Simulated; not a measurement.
# Na4O8Cr2, PBE: a self-consistent calculation at fixed positions

Program: an electronic-structure code (development build), plane waves with its own PAW datasets. The cell is strained, with displaced atoms. It was generated, and needn't be a real material.

## Input

Lengths are in Å, energies in eV and positions fractional. Keys for the starting density, mixing and convergence are left out.

```yaml
crystal:
  lattice:
    - [2.897908, 4.659832, 0.015267]
    - [2.933372, -4.682305, 0.033167]
    - [-0.059035, 0.013825, -7.203326]
  atoms:
    - { symbol: Na, position: [0.195904, 0.803994, 0.745177] }
    - { symbol: Na, position: [0.81131, 0.198817, 0.251142] }
    - { symbol: O, position: [0.724881, 0.816645, 0.745086] }
    - { symbol: O, position: [0.263032, 0.187958, 0.248326] }
    - { symbol: O, position: [0.819162, 0.735388, 0.244748] }
    - { symbol: O, position: [0.192722, 0.275825, 0.755985] }
    - { symbol: O, position: [0.246642, 0.746785, 0.442477] }
    - { symbol: O, position: [0.761351, 0.253675, 0.941492] }
    - { symbol: O, position: [0.757753, 0.257806, 0.564025] }
    - { symbol: O, position: [0.249578, 0.746498, 0.061836] }
    - { symbol: Na, position: [0.50391, 0.506874, 3.0e-06] }
    - { symbol: Na, position: [0.502086, 0.502179, 0.500541] }
    - { symbol: Cr, position: [0.850926, 0.142392, 0.74748] }
    - { symbol: Cr, position: [0.137333, 0.843996, 0.247416] }
kpoints:
  mp_grid: { grid: [4, 4, 3], shift: [0.5, 0.5, 0.5] }
magnetization:
  spin_polarized: false
scf:
  occupations: { method: fermi_dirac }
  lower_state_search: "off"
hamiltonian:
  pseudopotentials: { kind: paw }
  xc: pbe
basis:
  ecutwfc: 420
```

## Result

- Free energy: -17247.9886 eV per cell, -1231.9992 eV per atom (its zero depends on the PAW datasets)
- Energy extrapolated to zero smearing: -17247.9886 eV per cell
- Valence electrons: 112
- k-points at the start of the run: 24
- Spin: not polarised

Electrons near each atom are the smooth valence density's integral over a sphere (radii in Å: Na 1.40, O 0.95, Cr 1.40). The spheres may overlap, only waves up to 11 Å⁻¹ are summed, and the values aren't ionic charges.

| Atom | Electrons |
|---|---|
| Na 1 | 8.30 |
| Na 2 | 8.29 |
| O 3 | 5.73 |
| O 4 | 5.64 |
| O 5 | 5.78 |
| O 6 | 5.66 |
| O 7 | 5.64 |
| O 8 | 5.65 |
| O 9 | 5.69 |
| O 10 | 5.68 |
| Na 11 | 8.35 |
| Na 12 | 8.34 |
| Cr 13 | 16.70 |
| Cr 14 | 16.68 |

Long-wave Fourier components of the smooth valence density, as its integral over the cell times exp(-iG·r), in electrons:

| h k l | d, Å | Re | Im |
|---|---|---|---|
| 0 0 1 | 7.202 | 0.00 | 0.14 |
| 0 1 0 | 4.963 | 5.45 | 0.90 |
| 1 0 0 | 4.929 | 8.01 | 0.37 |
| 1 -1 0 | 4.671 | -5.33 | 1.19 |
| 0 1 -1 | 4.118 | -11.9 | -0.57 |
| 1 0 -1 | 4.091 | 11.7 | 1.38 |
| 0 1 1 | 4.057 | 11.7 | 0.48 |
| 1 0 1 | 4.045 | -11.4 | -1.62 |
| 1 -1 1 | 3.926 | -20.9 | -0.19 |
| 1 -1 -1 | 3.912 | 21.8 | 0.47 |
| 0 0 2 | 3.601 | -25.5 | -1.83 |
| 0 1 -2 | 2.937 | -32.1 | 0.60 |
| 1 0 -2 | 2.925 | -31.3 | 0.24 |
| 1 1 0 | 2.915 | 44.8 | 0.25 |

This state isn't known to be the ground state.
